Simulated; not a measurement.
# Cs2O4Cu6, r2SCAN +U: a self-consistent calculation at fixed positions

Program: an electronic-structure code (development build), plane waves with its own PAW datasets. The cell matches entry 1534985 of the Crystallography Open Database, at 0.964 times its volume per atom.

## Input

Lengths are in Å, energies in eV and positions fractional. Keys for the starting density, mixing and convergence are left out.

```yaml
crystal:
  lattice:
    - [5.18542889, 0.0, 5.37506744]
    - [-2.59271445, 4.49070982, 0.0]
    - [5.18542889, 0.0, -5.37506744]
  atoms:
    - { symbol: Cs, position: [0.25, 0.0, 0.75], spin: 0.0 }
    - { symbol: Cs, position: [0.75, 0.0, 0.25], spin: 0.0 }
    - { symbol: O, position: [0.26165, 0.6667, 0.07165], spin: 0.0 }
    - { symbol: O, position: [0.76165, 0.6667, 0.57165], spin: 0.0 }
    - { symbol: O, position: [0.23835, 0.3333, 0.42835], spin: 0.0 }
    - { symbol: O, position: [0.73835, 0.3333, 0.92835], spin: 0.0 }
    - { symbol: Cu, position: [0.25, 0.5, 0.25], spin: 1.0 }
    - { symbol: Cu, position: [0.75, 0.5, 0.75], spin: -1.0 }
    - { symbol: Cu, position: [0.25, 0.0, 0.25], spin: 1.0 }
    - { symbol: Cu, position: [0.75, 0.0, 0.75], spin: -1.0 }
    - { symbol: Cu, position: [0.0, 0.5, 0.0], spin: 1.0 }
    - { symbol: Cu, position: [0.5, 0.5, 0.5], spin: -1.0 }
kpoints:
  mp_grid: { grid: [3, 4, 3], shift: [0.0, 0.0, 0.0] }
magnetization:
  spin_polarized: true
scf:
  occupations: { method: fermi_dirac, width: 0.0453 }
hamiltonian:
  pseudopotentials: { kind: paw }
  xc: r2scan
  hubbard: { projectors: atomic, sites: [{ species: Cu, l: d, u_eff: 1.36 }] }
total_charge: 1
basis:
  ecutwfc: 500
```

## Result

- Free energy: -53438.2982 eV per cell, -4453.1915 eV per atom (its zero depends on the PAW datasets)
- Energy extrapolated to zero smearing: -53438.2830 eV per cell
- Valence electrons: 155
- k-points at the start of the run: 19
- Spin: collinear
- Total spin moment of the cell: about -0.3 μB

Electrons near each atom are the smooth valence density's integral over a sphere (radii in Å: Cs 1.40, O 0.95, Cu 1.40). The spheres may overlap, only waves up to 11 Å⁻¹ are summed, and the values aren't ionic charges. The spin moments are the program's own, from other spheres that don't overlap.

| Atom | Electrons | Spin moment, μB |
|---|---|---|
| Cs 1 | 6.70 | 0.00 |
| Cs 2 | 6.70 | 0.00 |
| O 3 | 5.73 | -0.01 |
| O 4 | 5.73 | -0.02 |
| O 5 | 5.73 | -0.01 |
| O 6 | 5.73 | -0.02 |
| Cu 7 | 19.23 | -0.03 |
| Cu 8 | 19.23 | -0.04 |
| Cu 9 | 19.23 | -0.03 |
| Cu 10 | 19.23 | -0.03 |
| Cu 11 | 19.23 | -0.06 |
| Cu 12 | 19.23 | -0.06 |

Long-wave Fourier components of the smooth valence density, as its integral over the cell times exp(-iG·r), in electrons:

| h k l | d, Å | Re | Im |
|---|---|---|---|
| 1 0 -1 | 5.375 | 99.2 | 0.00 |
| 1 -1 1 | 4.491 | -33.4 | 0.00 |
| 1 0 1 | 4.491 | -33.4 | 0.00 |
| 0 1 0 | 4.491 | -33.4 | 0.00 |
| 0 1 -2 | 3.446 | -57.4 | 0.00 |
| 2 -1 0 | 3.446 | -26.2 | 0.00 |
| 0 0 2 | 3.446 | -26.2 | 0.00 |
| 2 0 0 | 3.446 | -57.4 | 0.00 |
| 1 1 -1 | 3.446 | -26.2 | 0.00 |
| 1 -1 -1 | 3.446 | -57.4 | 0.00 |
| 2 0 -2 | 2.688 | 75.3 | 0.00 |
| 2 -1 2 | 2.593 | -6.96 | 0.00 |
| 1 -2 1 | 2.593 | -6.95 | 0.00 |
| 1 1 1 | 2.593 | -6.96 | 0.00 |

This state isn't known to be the ground state.
